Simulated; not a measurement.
# Cd2F2O2H2, a composed functional: a self-consistent calculation at fixed positions

Program: an electronic-structure code (development build), plane waves with its own PAW datasets. The cell is a known structure type with other elements put in, at an estimated volume, with no exact symmetry. It was generated, and needn't be a real material.

## Input

Lengths are in Å, energies in eV and positions fractional. Keys for the starting density, mixing and convergence are left out.

```yaml
crystal:
  lattice:
    - [1.64770392, 2.86334768, 0.0688557]
    - [-1.61952285, 2.84707822, 0.05919082]
    - [0.02712104, 0.20744204, 9.34274556]
  atoms:
    - { symbol: Cd, position: [0.359811, 0.317227, 0.995771] }
    - { symbol: Cd, position: [0.629543, 0.683128, 0.500752] }
    - { symbol: F, position: [0.336944, 0.340151, 0.337504] }
    - { symbol: F, position: [0.635162, 0.696014, 0.838759] }
    - { symbol: O, position: [0.0273, 0.985093, 0.096134] }
    - { symbol: O, position: [0.0145, 0.033768, 0.603784] }
    - { symbol: H, position: [0.991025, 0.057419, 0.995524] }
    - { symbol: H, position: [0.012907, 0.984001, 0.506301] }
kpoints:
  mp_grid: { grid: [6, 6, 2], shift: [0.0, 0.5, 0.5] }
magnetization:
  spin_polarized: false
scf:
  occupations: { method: cold, width: 0.0113 }
  lower_state_search: "off"
hamiltonian:
  pseudopotentials: { kind: paw }
  xc: { exchange: r2scan, correlation: pbesol }
basis:
  ecutwfc: 500
```

## Result

- Free energy: -19344.9838 eV per cell, -2418.1230 eV per atom (its zero depends on the PAW datasets)
- Energy extrapolated to zero smearing: -19344.9838 eV per cell
- Valence electrons: 68
- k-points at the start of the run: 36
- Spin: not polarised

Electrons near each atom are the smooth valence density's integral over a sphere (radii in Å: Cd 1.40, F 0.96, O 0.95, H 0.66). The spheres may overlap, only waves up to 11 Å⁻¹ are summed, and the values aren't ionic charges.

| Atom | Electrons |
|---|---|
| Cd 1 | 19.03 |
| Cd 2 | 19.05 |
| F 3 | 6.68 |
| F 4 | 6.70 |
| O 5 | 5.93 |
| O 6 | 5.97 |
| H 7 | 1.20 |
| H 8 | 1.28 |

Long-wave Fourier components of the smooth valence density, as its integral over the cell times exp(-iG·r), in electrons:

| h k l | d, Å | Re | Im |
|---|---|---|---|
| 0 0 1 | 9.336 | 0.22 | 0.85 |
| 0 0 2 | 4.668 | 31.9 | 1.87 |
| 0 0 3 | 3.112 | 0.63 | 1.34 |
| 1 1 0 | 2.853 | -6.24 | -2.01 |
| 1 0 0 | 2.847 | -13.9 | -2.28 |
| 0 1 0 | 2.823 | -5.66 | -0.10 |
| 1 1 1 | 2.763 | 7.59 | 18.6 |
| 1 0 1 | 2.744 | -6.81 | -15.4 |
| 0 1 1 | 2.716 | -6.26 | -16.3 |
| 1 0 -1 | 2.703 | 7.34 | -14.0 |
| 1 1 -1 | 2.695 | -8.74 | 18.8 |
| 0 1 -1 | 2.690 | 7.55 | -18.0 |
| 1 1 2 | 2.484 | -6.48 | -12.6 |
| 1 0 2 | 2.461 | -9.47 | -13.4 |

This state isn't known to be the ground state.
